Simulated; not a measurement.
# CH4, r2SCAN: a self-consistent calculation at fixed positions

Program: an electronic-structure code (development build), plane waves with its own PAW datasets. The system is an isolated atom, molecule or cluster in a periodic box.

## Input

Lengths are in Å, energies in eV and positions fractional. Keys for the starting density, mixing and convergence are left out.

```yaml
crystal:
  lattice:
    - [11.298902, 0.0, 0.0]
    - [0.0, 11.060335, 0.0]
    - [0.0, 0.0, 11.217679]
  atoms:
    - { symbol: C, position: [0.489235915, 0.478069611, 0.523185012] }
    - { symbol: H, position: [0.422679134, 0.431796168, 0.574260376] }
    - { symbol: H, position: [0.485888172, 0.568203832, 0.525924892] }
    - { symbol: H, position: [0.577320866, 0.453991103, 0.534459093] }
    - { symbol: H, position: [0.469009227, 0.457226132, 0.425739624] }
kpoints:
  mp_grid: { grid: [1, 1, 1], shift: [0.0, 0.0, 0.0] }
magnetization:
  spin_polarized: false
scf:
  occupations: { method: fixed }
  lower_state_search: "off"
hamiltonian:
  pseudopotentials: { kind: paw }
  xc: r2scan
basis:
  ecutwfc: 500
```

## Result

- Free energy: -316.3575 eV per cell, -63.2715 eV per atom (its zero depends on the PAW datasets)
- Valence electrons: 8
- k-points at the start of the run: 1
- Spin: not polarised

Electrons near each atom are the smooth valence density's integral over a sphere (radii in Å: C 1.06, H 0.66). The spheres may overlap, only waves up to 11 Å⁻¹ are summed, and the values aren't ionic charges.

| Atom | Electrons |
|---|---|
| C 1 | 4.73 |
| H 2 | 0.89 |
| H 3 | 1.00 |
| H 4 | 0.94 |
| H 5 | 0.82 |

Long-wave Fourier components of the smooth valence density, as its integral over the cell times exp(-iG·r), in electrons:

| h k l | d, Å | Re | Im |
|---|---|---|---|
| 1 0 0 | 11.299 | -7.50 | -0.54 |
| 0 0 1 | 11.218 | -7.45 | 0.93 |
| 0 1 0 | 11.060 | -7.44 | -1.07 |
| 1 0 1 | 7.961 | 7.05 | -0.37 |
| 1 0 -1 | 7.961 | 6.92 | 1.30 |
| 1 1 0 | 7.904 | 6.88 | 1.44 |
| 1 -1 0 | 7.904 | 7.07 | -0.48 |
| 0 1 1 | 7.876 | 7.06 | 0.11 |
| 0 1 -1 | 7.876 | 6.81 | 1.81 |
| 1 1 1 | 6.461 | -6.59 | -0.54 |
| 1 1 -1 | 6.461 | -6.28 | -2.02 |
| 1 -1 1 | 6.461 | -6.53 | 1.24 |
| 1 -1 -1 | 6.461 | -6.63 | -0.35 |
| 2 0 0 | 5.649 | 6.16 | 0.95 |

This state isn't known to be the ground state.
